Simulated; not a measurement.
# Na4HgP2, r2SCAN: a self-consistent calculation at fixed positions

Program: an electronic-structure code (development build), plane waves with its own PAW datasets. The cell is strained, with displaced atoms. It was generated, and needn't be a real material.

## Input

Lengths are in Å, energies in eV and positions fractional. Keys for the starting density, mixing and convergence are left out.

```yaml
crystal:
  lattice:
    - [5.16458, 0.015051, 0.05392]
    - [-2.569255, 4.405497, -0.037544]
    - [0.082638, -2.962712, 8.576741]
  atoms:
    - { symbol: Na, position: [0.205681, 0.416088, 0.623427] }
    - { symbol: Na, position: [0.797993, 0.586348, 0.377767] }
    - { symbol: Hg, position: [0.99471, 0.000497, 0.998982] }
    - { symbol: P, position: [0.081688, 0.181236, 0.27969] }
    - { symbol: P, position: [0.896954, 0.808618, 0.71566] }
    - { symbol: Na, position: [0.404862, 0.809849, 0.215795] }
    - { symbol: Na, position: [0.583975, 0.185619, 0.79456] }
kpoints:
  mp_grid: { grid: [4, 4, 2], shift: [0.5, 0.0, 0.0] }
magnetization:
  spin_polarized: false
scf:
  occupations: { method: fermi_dirac }
  lower_state_search: "off"
hamiltonian:
  pseudopotentials: { kind: paw }
  xc: r2scan
basis:
  ecutwfc: 500
```

## Result

- Free energy: -21303.8362 eV per cell, -3043.4052 eV per atom (its zero depends on the PAW datasets)
- Energy extrapolated to zero smearing: -21303.8360 eV per cell
- Valence electrons: 66
- k-points at the start of the run: 16
- Spin: not polarised

Electrons near each atom are the smooth valence density's integral over a sphere (radii in Å: Na 1.40, Hg 1.40, P 1.39). The spheres may overlap, only waves up to 11 Å⁻¹ are summed, and the values aren't ionic charges.

| Atom | Electrons |
|---|---|
| Na 1 | 8.23 |
| Na 2 | 8.24 |
| Hg 3 | 18.71 |
| P 4 | 4.43 |
| P 5 | 4.41 |
| Na 6 | 8.23 |
| Na 7 | 8.22 |

Long-wave Fourier components of the smooth valence density, as its integral over the cell times exp(-iG·r), in electrons:

| h k l | d, Å | Re | Im |
|---|---|---|---|
| 0 0 1 | 8.568 | 8.84 | 0.01 |
| 1 0 0 | 4.414 | 13.0 | 0.41 |
| 1 -1 0 | 4.365 | 12.6 | 0.50 |
| 0 1 -1 | 4.353 | 13.0 | -0.64 |
| 0 0 2 | 4.284 | -3.33 | 0.87 |
| 1 -1 1 | 4.228 | 10.6 | 0.82 |
| 1 0 -1 | 4.200 | 9.41 | 0.95 |
| 0 1 0 | 4.168 | 10.7 | 0.21 |
| 1 0 1 | 3.696 | 6.97 | 0.14 |
| 0 1 -2 | 3.646 | 6.53 | -1.11 |
| 1 -1 -1 | 3.621 | 6.96 | -0.23 |
| 1 -1 2 | 3.397 | 36.6 | -0.39 |
| 1 0 -2 | 3.346 | 36.3 | 1.43 |
| 0 1 1 | 3.340 | 36.3 | -0.56 |

This state isn't known to be the ground state.
